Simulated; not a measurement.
# As2Te6Fe2, PBE: a self-consistent calculation at fixed positions

Program: an electronic-structure code (development build), plane waves with its own PAW datasets. The cell is a known structure type with other elements put in, at an estimated volume. It was generated, and needn't be a real material.

## Input

Lengths are in Å, energies in eV and positions fractional. Keys for the starting density, mixing and convergence are left out.

```yaml
crystal:
  lattice:
    - [7.491128, 0.0, 0.0]
    - [0.0, 3.666172, 0.0]
    - [-3.308061, 0.0, 9.520863]
  atoms:
    - { symbol: As, position: [0.3339, 0.3443, 0.30055] }
    - { symbol: As, position: [0.6661, 0.8443, 0.69945] }
    - { symbol: Te, position: [0.9392, 0.362, 0.1864] }
    - { symbol: Te, position: [0.0608, 0.862, 0.8136] }
    - { symbol: Te, position: [0.4835, 0.863, 0.1588] }
    - { symbol: Te, position: [0.5165, 0.363, 0.8412] }
    - { symbol: Te, position: [0.7177, 0.367, 0.497] }
    - { symbol: Te, position: [0.2823, 0.867, 0.503] }
    - { symbol: Fe, position: [0.1151, 0.863, 0.0891] }
    - { symbol: Fe, position: [0.8849, 0.363, 0.9109] }
kpoints:
  mp_grid: { grid: [3, 5, 2], shift: [0.0, 0.0, 0.0] }
magnetization:
  spin_polarized: false
scf:
  occupations: { method: fermi_dirac, width: 0.0311 }
  lower_state_search: "off"
hamiltonian:
  pseudopotentials: { kind: paw }
  xc: pbe
basis:
  ecutwfc: 420
```

## Result

- Free energy: -60549.9314 eV per cell, -6054.9931 eV per atom (its zero depends on the PAW datasets)
- Energy extrapolated to zero smearing: -60549.9101 eV per cell
- Valence electrons: 158
- k-points at the start of the run: 12
- Spin: not polarised

Electrons near each atom are the smooth valence density's integral over a sphere (radii in Å: As 1.40, Te 1.40, Fe 1.40). The spheres may overlap, only waves up to 11 Å⁻¹ are summed, and the values aren't ionic charges.

| Atom | Electrons |
|---|---|
| As 1 | 13.96 |
| As 2 | 13.96 |
| Te 3 | 14.09 |
| Te 4 | 14.09 |
| Te 5 | 14.05 |
| Te 6 | 14.05 |
| Te 7 | 14.00 |
| Te 8 | 14.00 |
| Fe 9 | 15.61 |
| Fe 10 | 15.61 |

Long-wave Fourier components of the smooth valence density, as its integral over the cell times exp(-iG·r), in electrons:

| h k l | d, Å | Re | Im |
|---|---|---|---|
| 0 0 1 | 9.521 | 15.1 | 0.00 |
| 1 0 0 | 7.076 | 0.91 | 0.00 |
| 1 0 -1 | 6.858 | 48.9 | 0.00 |
| 1 0 1 | 4.954 | -1.20 | 0.00 |
| 0 0 2 | 4.760 | -10.5 | 0.00 |
| 1 0 -2 | 4.734 | 8.45 | 0.00 |
| 2 0 -1 | 3.742 | 21.4 | 0.00 |
| 2 0 0 | 3.538 | 8.98 | 0.00 |
| 1 0 2 | 3.459 | 7.00 | 0.00 |
| 2 0 -2 | 3.429 | -9.48 | 0.00 |
| 0 1 1 | 3.421 | -8.75 | 4.22 |
| 0 1 -1 | 3.421 | 8.75 | -4.22 |
| 1 0 -3 | 3.333 | 3.00 | 0.00 |
| 1 1 0 | 3.255 | 18.8 | -19.5 |

This state isn't known to be the ground state.
